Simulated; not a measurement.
# Cs2I2Ag2Br2, PBE: a self-consistent calculation at fixed positions

Program: an electronic-structure code (development build), plane waves with its own PAW datasets. The cell is a known structure type with other elements put in, at an estimated volume. It was generated, and needn't be a real material.

## Input

Lengths are in Å, energies in eV and positions fractional. Keys for the starting density, mixing and convergence are left out.

```yaml
crystal:
  lattice:
    - [4.927932, 0.0, 0.0]
    - [2.463966, -7.987539, 0.0]
    - [0.0, 0.0, -7.791354]
  atoms:
    - { symbol: Cs, position: [0.39647, 0.20706, 0.25] }
    - { symbol: Cs, position: [0.60353, 0.79294, 0.75] }
    - { symbol: I, position: [0.29755, 0.4049, 0.75] }
    - { symbol: I, position: [0.70245, 0.5951, 0.25] }
    - { symbol: Ag, position: [0.88317, 0.23366, 0.75] }
    - { symbol: Ag, position: [0.11683, 0.76634, 0.25] }
    - { symbol: Br, position: [0.0, 0.0, 0.5] }
    - { symbol: Br, position: [0.0, 0.0, 0.0] }
kpoints:
  mp_grid: { grid: [4, 3, 3], shift: [0.5, 0.5, 0.0] }
magnetization:
  spin_polarized: false
scf:
  occupations: { method: fermi_dirac }
  lower_state_search: "off"
hamiltonian:
  pseudopotentials: { kind: paw }
  xc: pbe
basis:
  ecutwfc: 420
```

## Result

- Free energy: -47122.9290 eV per cell, -5890.3661 eV per atom (its zero depends on the PAW datasets)
- Energy extrapolated to zero smearing: -47122.9290 eV per cell
- Valence electrons: 104
- k-points at the start of the run: 12
- Spin: not polarised

Electrons near each atom are the smooth valence density's integral over a sphere (radii in Å: Cs 1.40, I 1.40, Ag 1.40, Br 1.40). The spheres may overlap, only waves up to 11 Å⁻¹ are summed, and the values aren't ionic charges.

| Atom | Electrons |
|---|---|
| Cs 1 | 6.69 |
| Cs 2 | 6.69 |
| I 3 | 15.11 |
| I 4 | 15.11 |
| Ag 5 | 17.98 |
| Ag 6 | 17.98 |
| Br 7 | 6.13 |
| Br 8 | 6.13 |

Long-wave Fourier components of the smooth valence density, as its integral over the cell times exp(-iG·r), in electrons:

| h k l | d, Å | Re | Im |
|---|---|---|---|
| 0 1 0 | 7.987 | -5.80 | 0.00 |
| 0 1 1 | 5.577 | 37.3 | 0.00 |
| 0 1 -1 | 5.577 | -37.3 | 0.00 |
| 1 0 0 | 4.709 | 16.8 | 0.00 |
| 1 1 0 | 4.709 | 16.8 | 0.00 |
| 1 0 1 | 4.030 | -1.78 | 0.00 |
| 1 0 -1 | 4.030 | 1.78 | 0.00 |
| 1 1 1 | 4.030 | 1.78 | 0.00 |
| 1 1 -1 | 4.030 | -1.78 | 0.00 |
| 0 2 0 | 3.994 | -19.3 | 0.00 |
| 0 0 2 | 3.896 | -54.4 | 0.00 |
| 1 2 0 | 3.617 | 12.3 | 0.00 |
| 1 -1 0 | 3.617 | 12.3 | 0.00 |
| 0 2 1 | 3.554 | -19.9 | 0.00 |

This state isn't known to be the ground state.
